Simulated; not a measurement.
# Co2Bi2O8, r2SCAN: a self-consistent calculation at fixed positions

Program: an electronic-structure code (development build), plane waves with its own PAW datasets. The cell is a known structure type with other elements put in, at an estimated volume. It was generated, and needn't be a real material.

## Input

Lengths are in Å, energies in eV and positions fractional. Keys for the starting density, mixing and convergence are left out.

```yaml
crystal:
  lattice:
    - [-3.48046575, 3.48046575, 3.06706235]
    - [3.48046575, -3.48046575, 3.06706235]
    - [3.48046575, 3.48046575, -3.06706235]
  atoms:
    - { symbol: Co, position: [0.875, 0.125, 0.75] }
    - { symbol: Co, position: [0.125, 0.875, 0.25] }
    - { symbol: Bi, position: [0.625, 0.375, 0.25] }
    - { symbol: Bi, position: [0.375, 0.625, 0.75] }
    - { symbol: O, position: [0.2706, 0.1994, 0.0712] }
    - { symbol: O, position: [0.1994, 0.6282, 0.9288] }
    - { symbol: O, position: [0.6282, 0.1994, 0.4288] }
    - { symbol: O, position: [0.1994, 0.2706, 0.5712] }
    - { symbol: O, position: [0.7294, 0.8006, 0.9288] }
    - { symbol: O, position: [0.8006, 0.7294, 0.4288] }
    - { symbol: O, position: [0.3718, 0.8006, 0.5712] }
    - { symbol: O, position: [0.8006, 0.3718, 0.0712] }
kpoints:
  mp_grid: { grid: [4, 4, 4], shift: [0.5, 0.5, 0.5] }
magnetization:
  spin_polarized: false
scf:
  occupations: { method: fermi_dirac }
  lower_state_search: "off"
hamiltonian:
  pseudopotentials: { kind: paw }
  xc: r2scan
basis:
  ecutwfc: 500
```

## Result

- Free energy: -39591.8261 eV per cell, -3299.3188 eV per atom (its zero depends on the PAW datasets)
- Energy extrapolated to zero smearing: -39591.7239 eV per cell
- Valence electrons: 112
- k-points at the start of the run: 11
- Spin: not polarised

Electrons near each atom are the smooth valence density's integral over a sphere (radii in Å: Co 1.39, Bi 1.40, O 0.95). The spheres may overlap, only waves up to 11 Å⁻¹ are summed, and the values aren't ionic charges.

| Atom | Electrons |
|---|---|
| Co 1 | 15.79 |
| Co 2 | 15.79 |
| Bi 3 | 16.67 |
| Bi 4 | 16.67 |
| O 5 | 6.01 |
| O 6 | 6.01 |
| O 7 | 6.01 |
| O 8 | 6.01 |
| O 9 | 6.01 |
| O 10 | 6.01 |
| O 11 | 6.01 |
| O 12 | 6.01 |

Long-wave Fourier components of the smooth valence density, as its integral over the cell times exp(-iG·r), in electrons:

| h k l | d, Å | Re | Im |
|---|---|---|---|
| 0 1 0 | 4.602 | 3.21 | 0.00 |
| 0 1 -1 | 4.602 | -3.21 | 0.00 |
| 1 0 0 | 4.602 | 3.21 | 0.00 |
| 1 0 -1 | 4.602 | 3.21 | 0.00 |
| 1 -1 1 | 3.481 | -51.3 | 0.00 |
| 1 -1 -1 | 3.481 | 51.3 | 0.00 |
| 0 1 -2 | 2.776 | 3.81 | 0.00 |
| 1 0 1 | 2.776 | 3.81 | 0.00 |
| 1 0 -2 | 2.776 | 3.81 | 0.00 |
| 1 -2 0 | 2.776 | 3.81 | 0.00 |
| 2 -1 0 | 2.776 | 3.81 | 0.00 |
| 2 -1 -1 | 2.776 | -3.81 | 0.00 |
| 0 1 1 | 2.776 | -3.81 | 0.00 |
| 1 -2 1 | 2.776 | 3.81 | 0.00 |

This state isn't known to be the ground state.
